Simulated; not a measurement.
# Fe2Tm3O5Br2, PBE: a self-consistent calculation at fixed positions

Program: an electronic-structure code (development build), plane waves with its own PAW datasets. The cell is a known structure type with other elements put in, then strained and with its atoms displaced. It was generated, and needn't be a real material.

## Input

Lengths are in Å, energies in eV and positions fractional. Keys for the starting density, mixing and convergence are left out.

```yaml
crystal:
  lattice:
    - [0.022794, 3.792247, -0.065247]
    - [3.65551, 0.022794, 0.00231]
    - [1.832204, 2.103751, -11.723047]
  atoms:
    - { symbol: Fe, position: [0.457649, 0.393487, 0.172551] }
    - { symbol: Fe, position: [0.581589, 0.488428, 0.85308] }
    - { symbol: Tm, position: [0.959214, 0.949797, 0.019826] }
    - { symbol: O, position: [0.497932, 0.478975, 0.992962] }
    - { symbol: Br, position: [0.253453, 0.323994, 0.410059] }
    - { symbol: Br, position: [0.74362, 0.682784, 0.598122] }
    - { symbol: O, position: [0.087693, 0.642739, 0.803746] }
    - { symbol: O, position: [0.518715, 0.110085, 0.818057] }
    - { symbol: O, position: [0.830246, 0.364281, 0.201727] }
    - { symbol: O, position: [0.439413, 0.904883, 0.179143] }
    - { symbol: Tm, position: [0.096957, 0.141409, 0.691325] }
    - { symbol: Tm, position: [0.924808, 0.831866, 0.304452] }
kpoints:
  mp_grid: { grid: [5, 5, 2], shift: [0.0, 0.5, 0.5] }
magnetization:
  spin_polarized: false
scf:
  occupations: { method: fermi_dirac }
  lower_state_search: "off"
hamiltonian:
  pseudopotentials: { kind: paw }
  xc: pbe
basis:
  ecutwfc: 420
```

## Result

- Free energy: -56103.2767 eV per cell, -4675.2731 eV per atom (its zero depends on the PAW datasets)
- Energy extrapolated to zero smearing: -56102.6344 eV per cell
- Valence electrons: 145
- k-points at the start of the run: 25
- Spin: not polarised

Electrons near each atom are the smooth valence density's integral over a sphere (radii in Å: Fe 1.40, Tm 1.40, O 0.95, Br 1.40). The spheres may overlap, only waves up to 11 Å⁻¹ are summed, and the values aren't ionic charges.

| Atom | Electrons |
|---|---|
| Fe 1 | 18.05 |
| Fe 2 | 18.12 |
| Tm 3 | 20.87 |
| O 4 | 5.79 |
| Br 5 | 6.33 |
| Br 6 | 6.34 |
| O 7 | 5.70 |
| O 8 | 5.92 |
| O 9 | 6.02 |
| O 10 | 5.83 |
| Tm 11 | 21.21 |
| Tm 12 | 21.24 |

Long-wave Fourier components of the smooth valence density, as its integral over the cell times exp(-iG·r), in electrons:

| h k l | d, Å | Re | Im |
|---|---|---|---|
| 0 0 1 | 11.687 | 26.9 | -3.79 |
| 0 0 2 | 5.843 | -29.6 | -3.44 |
| 0 0 3 | 3.896 | 11.9 | 1.49 |
| 1 0 1 | 3.762 | -3.09 | 7.30 |
| 1 0 0 | 3.722 | 15.9 | 5.65 |
| 0 1 0 | 3.612 | 7.15 | -2.38 |
| 0 1 1 | 3.611 | 12.4 | -0.97 |
| 1 0 2 | 3.455 | -10.6 | 0.96 |
| 1 0 -1 | 3.364 | -21.7 | 7.37 |
| 0 1 -1 | 3.311 | -18.7 | 1.72 |
| 0 1 2 | 3.307 | -12.2 | -3.17 |
| 1 0 3 | 2.994 | 40.2 | -9.97 |
| 0 0 4 | 2.922 | 6.10 | -1.76 |
| 1 0 -2 | 2.896 | 9.47 | 7.39 |

This state isn't known to be the ground state.
